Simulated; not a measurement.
# PdRb2Br6, PBE: a self-consistent calculation at fixed positions

Program: an electronic-structure code (development build), plane waves with its own PAW datasets. The cell matches entry 1010637 of the Crystallography Open Database, at 0.976 times its volume per atom.

## Input

Lengths are in Å, energies in eV and positions fractional. Keys for the starting density, mixing and convergence are left out.

```yaml
crystal:
  lattice:
    - [0.0, 4.969417, 4.969417]
    - [4.969417, 0.0, 4.969417]
    - [4.969417, 4.969417, 0.0]
  atoms:
    - { symbol: Pd, position: [0.0, 0.0, 0.0] }
    - { symbol: Rb, position: [0.25, 0.25, 0.25] }
    - { symbol: Rb, position: [0.75, 0.75, 0.75] }
    - { symbol: Br, position: [0.75, 0.25, 0.25] }
    - { symbol: Br, position: [0.25, 0.75, 0.25] }
    - { symbol: Br, position: [0.25, 0.75, 0.75] }
    - { symbol: Br, position: [0.75, 0.25, 0.75] }
    - { symbol: Br, position: [0.25, 0.25, 0.75] }
    - { symbol: Br, position: [0.75, 0.75, 0.25] }
kpoints:
  mp_grid: { grid: [3, 3, 3], shift: [0.0, 0.0, 0.0] }
magnetization:
  spin_polarized: false
scf:
  occupations: { method: fermi_dirac }
  lower_state_search: "off"
hamiltonian:
  pseudopotentials: { kind: paw }
  xc: pbe
basis:
  ecutwfc: 420
```

## Result

- Free energy: -30214.8585 eV per cell, -3357.2065 eV per atom (its zero depends on the PAW datasets)
- Energy extrapolated to zero smearing: -30214.8390 eV per cell
- Valence electrons: 78
- k-points at the start of the run: 4
- Spin: not polarised

Electrons near each atom are the smooth valence density's integral over a sphere (radii in Å: Pd 1.40, Rb 1.40, Br 1.40). The spheres may overlap, only waves up to 11 Å⁻¹ are summed, and the values aren't ionic charges.

| Atom | Electrons |
|---|---|
| Pd 1 | 17.37 |
| Rb 2 | 7.47 |
| Rb 3 | 7.47 |
| Br 4 | 6.08 |
| Br 5 | 6.08 |
| Br 6 | 6.08 |
| Br 7 | 6.08 |
| Br 8 | 6.08 |
| Br 9 | 6.08 |

Long-wave Fourier components of the smooth valence density, as its integral over the cell times exp(-iG·r), in electrons:

| h k l | d, Å | Re | Im |
|---|---|---|---|
| 0 0 1 | 5.738 | 15.7 | 0.00 |
| 0 1 0 | 5.738 | 15.7 | 0.00 |
| 1 0 0 | 5.738 | 15.7 | 0.00 |
| 1 1 1 | 5.738 | 15.7 | 0.00 |
| 0 1 1 | 4.969 | 12.1 | 0.00 |
| 1 0 1 | 4.969 | 12.1 | 0.00 |
| 1 1 0 | 4.969 | 12.1 | 0.00 |
| 0 1 -1 | 3.514 | 15.2 | 0.00 |
| 1 0 -1 | 3.514 | 15.2 | 0.00 |
| 1 1 2 | 3.514 | 15.2 | 0.00 |
| 1 2 1 | 3.514 | 15.2 | 0.00 |
| 1 -1 0 | 3.514 | 15.2 | 0.00 |
| 2 1 1 | 3.514 | 15.2 | 0.00 |
| 0 1 2 | 2.997 | 11.6 | 0.00 |

This state isn't known to be the ground state.
